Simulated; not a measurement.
# Mo2Se4, a composed functional: a self-consistent calculation at fixed positions

Program: an electronic-structure code (development build), plane waves with its own PAW datasets. The cell is a known structure type with other elements put in, at an estimated volume. It was generated, and needn't be a real material.

## Input

Lengths are in Å, energies in eV and positions fractional. Keys for the starting density, mixing and convergence are left out.

```yaml
crystal:
  lattice:
    - [1.672322, 2.896547, 0.0]
    - [-1.672322, 2.896547, 0.0]
    - [0.0, 0.0, 13.147189]
  atoms:
    - { symbol: Mo, position: [0.33333, 0.33334, 0.25] }
    - { symbol: Mo, position: [0.66666, 0.66667, 0.75] }
    - { symbol: Se, position: [0.33333, 0.33334, 0.625] }
    - { symbol: Se, position: [0.66666, 0.66667, 0.125] }
    - { symbol: Se, position: [0.33333, 0.33334, 0.875] }
    - { symbol: Se, position: [0.66667, 0.66667, 0.375] }
kpoints:
  mp_grid: { grid: [6, 6, 2], shift: [0.0, 0.0, 0.0] }
magnetization:
  spin_polarized: false
scf:
  occupations: { method: methfessel_paxton, width: 0.0583 }
  lower_state_search: "off"
hamiltonian:
  pseudopotentials: { kind: paw }
  xc: { exchange: r2scan, correlation: pbesol }
basis:
  ecutwfc: 500
```

## Result

- Free energy: -31890.4006 eV per cell, -5315.0668 eV per atom (its zero depends on the PAW datasets)
- Energy extrapolated to zero smearing: -31890.4006 eV per cell
- Valence electrons: 92
- k-points at the start of the run: 14
- Spin: not polarised

Electrons near each atom are the smooth valence density's integral over a sphere (radii in Å: Mo 1.40, Se 1.40). The spheres may overlap, only waves up to 11 Å⁻¹ are summed, and the values aren't ionic charges.

| Atom | Electrons |
|---|---|
| Mo 1 | 12.78 |
| Mo 2 | 12.78 |
| Se 3 | 15.21 |
| Se 4 | 15.21 |
| Se 5 | 15.21 |
| Se 6 | 15.21 |

Long-wave Fourier components of the smooth valence density, as its integral over the cell times exp(-iG·r), in electrons:

| h k l | d, Å | Re | Im |
|---|---|---|---|
| 0 0 2 | 6.574 | -24.2 | 0.00 |
| 0 0 4 | 3.287 | -29.2 | 0.00 |
| 1 0 0 | 2.897 | -28.8 | 0.00 |
| 0 1 0 | 2.897 | -28.8 | 0.00 |
| 1 1 0 | 2.897 | -28.8 | 0.00 |
| 1 0 1 | 2.829 | 13.2 | 0.00 |
| 1 0 -1 | 2.829 | -13.2 | 0.00 |
| 0 1 1 | 2.829 | 13.2 | 0.00 |
| 0 1 -1 | 2.829 | -13.2 | 0.00 |
| 1 1 1 | 2.829 | -13.2 | 0.00 |
| 1 1 -1 | 2.829 | 13.2 | 0.00 |
| 1 0 2 | 2.651 | 6.63 | 0.00 |
| 1 0 -2 | 2.651 | 6.63 | 0.00 |
| 0 1 2 | 2.651 | 6.63 | 0.00 |

This state isn't known to be the ground state.
